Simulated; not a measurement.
# Al3Si2Tb2, PBE: a self-consistent calculation at fixed positions

Program: an electronic-structure code (development build), plane waves with its own PAW datasets. The cell matches entry 1526742 of the Crystallography Open Database, at 0.979 times its volume per atom.

## Input

Lengths are in Å, energies in eV and positions fractional. Keys for the starting density, mixing and convergence are left out.

```yaml
crystal:
  lattice:
    - [0.0, 4.016983, 0.0]
    - [5.063186, -2.008492, 0.0]
    - [1.265643, 0.0, -6.445098]
  atoms:
    - { symbol: Al, position: [0.0, 0.0, 0.0] }
    - { symbol: Al, position: [0.306, 0.612, 0.8662] }
    - { symbol: Al, position: [0.694, 0.388, 0.1338] }
    - { symbol: Si, position: [0.0931, 0.1862, 0.3596] }
    - { symbol: Si, position: [0.9069, 0.8138, 0.6404] }
    - { symbol: Tb, position: [0.61976, 0.23952, 0.67775] }
    - { symbol: Tb, position: [0.38024, 0.76048, 0.32225] }
kpoints:
  mp_grid: { grid: [5, 4, 3], shift: [0.5, 0.0, 0.0] }
magnetization:
  spin_polarized: false
scf:
  occupations: { method: fermi_dirac }
  lower_state_search: "off"
hamiltonian:
  pseudopotentials: { kind: paw }
  xc: pbe
basis:
  ecutwfc: 420
```

## Result

- Free energy: -22765.1385 eV per cell, -3252.1626 eV per atom (its zero depends on the PAW datasets)
- Energy extrapolated to zero smearing: -22764.3436 eV per cell
- Valence electrons: 55
- k-points at the start of the run: 31
- Spin: not polarised

Electrons near each atom are the smooth valence density's integral over a sphere (radii in Å: Al 1.40, Si 1.40, Tb 1.40). The spheres may overlap, only waves up to 11 Å⁻¹ are summed, and the values aren't ionic charges.

| Atom | Electrons |
|---|---|
| Al 1 | 2.09 |
| Al 2 | 2.14 |
| Al 3 | 2.14 |
| Si 4 | 3.55 |
| Si 5 | 3.55 |
| Tb 6 | 17.00 |
| Tb 7 | 17.00 |

Long-wave Fourier components of the smooth valence density, as its integral over the cell times exp(-iG·r), in electrons:

| h k l | d, Å | Re | Im |
|---|---|---|---|
| 0 0 1 | 6.445 | -13.6 | 0.00 |
| 0 1 0 | 4.968 | 3.16 | 0.00 |
| 0 1 1 | 4.362 | 19.8 | 0.00 |
| 1 0 0 | 3.724 | -16.4 | 0.00 |
| 1 -1 0 | 3.724 | -16.4 | 0.00 |
| 0 1 -1 | 3.613 | -22.1 | 0.00 |
| 1 -1 -1 | 3.330 | -8.69 | 0.00 |
| 1 0 1 | 3.330 | -8.69 | 0.00 |
| 0 0 2 | 3.223 | -15.1 | 0.00 |
| 1 0 -1 | 3.128 | 21.6 | 0.00 |
| 1 -1 1 | 3.128 | 21.6 | 0.00 |
| 0 1 2 | 2.978 | -17.3 | 0.00 |
| 1 1 0 | 2.555 | 13.0 | 0.00 |
| 1 -2 0 | 2.555 | 13.0 | 0.00 |

This state isn't known to be the ground state.
